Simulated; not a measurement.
# H2Hf2Y, PBE: a self-consistent calculation at fixed positions

Program: an electronic-structure code (development build), plane waves with its own PAW datasets. The cell is a known structure type with other elements put in, at an estimated volume. It was generated, and needn't be a real material.

## Input

Lengths are in Å, energies in eV and positions fractional. Keys for the starting density, mixing and convergence are left out.

```yaml
crystal:
  lattice:
    - [2.302738, 3.988455, 0.0]
    - [-2.302738, 3.988455, 0.0]
    - [0.0, 0.0, 4.805051]
  atoms:
    - { symbol: H, position: [0.3333, 0.3334, 0.0976] }
    - { symbol: H, position: [0.6667, 0.6666, 0.9024] }
    - { symbol: Hf, position: [0.3333, 0.3334, 0.4589] }
    - { symbol: Hf, position: [0.6667, 0.6666, 0.5411] }
    - { symbol: "Y", position: [0.0, 0.0, 0.0] }
kpoints:
  mp_grid: { grid: [5, 5, 4], shift: [0.0, 0.0, 0.5] }
magnetization:
  spin_polarized: false
scf:
  occupations: { method: fermi_dirac }
  lower_state_search: "off"
hamiltonian:
  pseudopotentials: { kind: paw }
  xc: pbe
basis:
  ecutwfc: 420
```

## Result

- Free energy: -35320.3185 eV per cell, -7064.0637 eV per atom (its zero depends on the PAW datasets)
- Energy extrapolated to zero smearing: -35320.2205 eV per cell
- Valence electrons: 65
- k-points at the start of the run: 30
- Spin: not polarised

Electrons near each atom are the smooth valence density's integral over a sphere (radii in Å: H 0.66, Hf 1.40, Y 1.40). The spheres may overlap, only waves up to 11 Å⁻¹ are summed, and the values aren't ionic charges.

| Atom | Electrons |
|---|---|
| H 1 | 0.70 |
| H 2 | 0.70 |
| Hf 3 | 24.36 |
| Hf 4 | 24.36 |
| Y 5 | 8.74 |

Long-wave Fourier components of the smooth valence density, as its integral over the cell times exp(-iG·r), in electrons:

| h k l | d, Å | Re | Im |
|---|---|---|---|
| 0 0 1 | 4.805 | -33.0 | 0.00 |
| 0 1 0 | 3.989 | -14.3 | 0.00 |
| 1 0 0 | 3.989 | -14.3 | 0.00 |
| 1 1 0 | 3.989 | -14.3 | 0.00 |
| 0 1 1 | 3.069 | 13.1 | 0.00 |
| 0 1 -1 | 3.069 | 30.4 | 0.00 |
| 1 1 1 | 3.069 | 30.4 | 0.00 |
| 1 1 -1 | 3.069 | 13.1 | 0.00 |
| 1 0 1 | 3.069 | 13.1 | 0.00 |
| 1 0 -1 | 3.069 | 30.4 | 0.00 |
| 0 0 2 | 2.402 | 29.8 | 0.00 |
| 1 2 0 | 2.303 | 33.0 | 0.00 |
| 1 -1 0 | 2.303 | 33.0 | 0.00 |
| 2 1 0 | 2.303 | 33.0 | 0.00 |

This state isn't known to be the ground state.
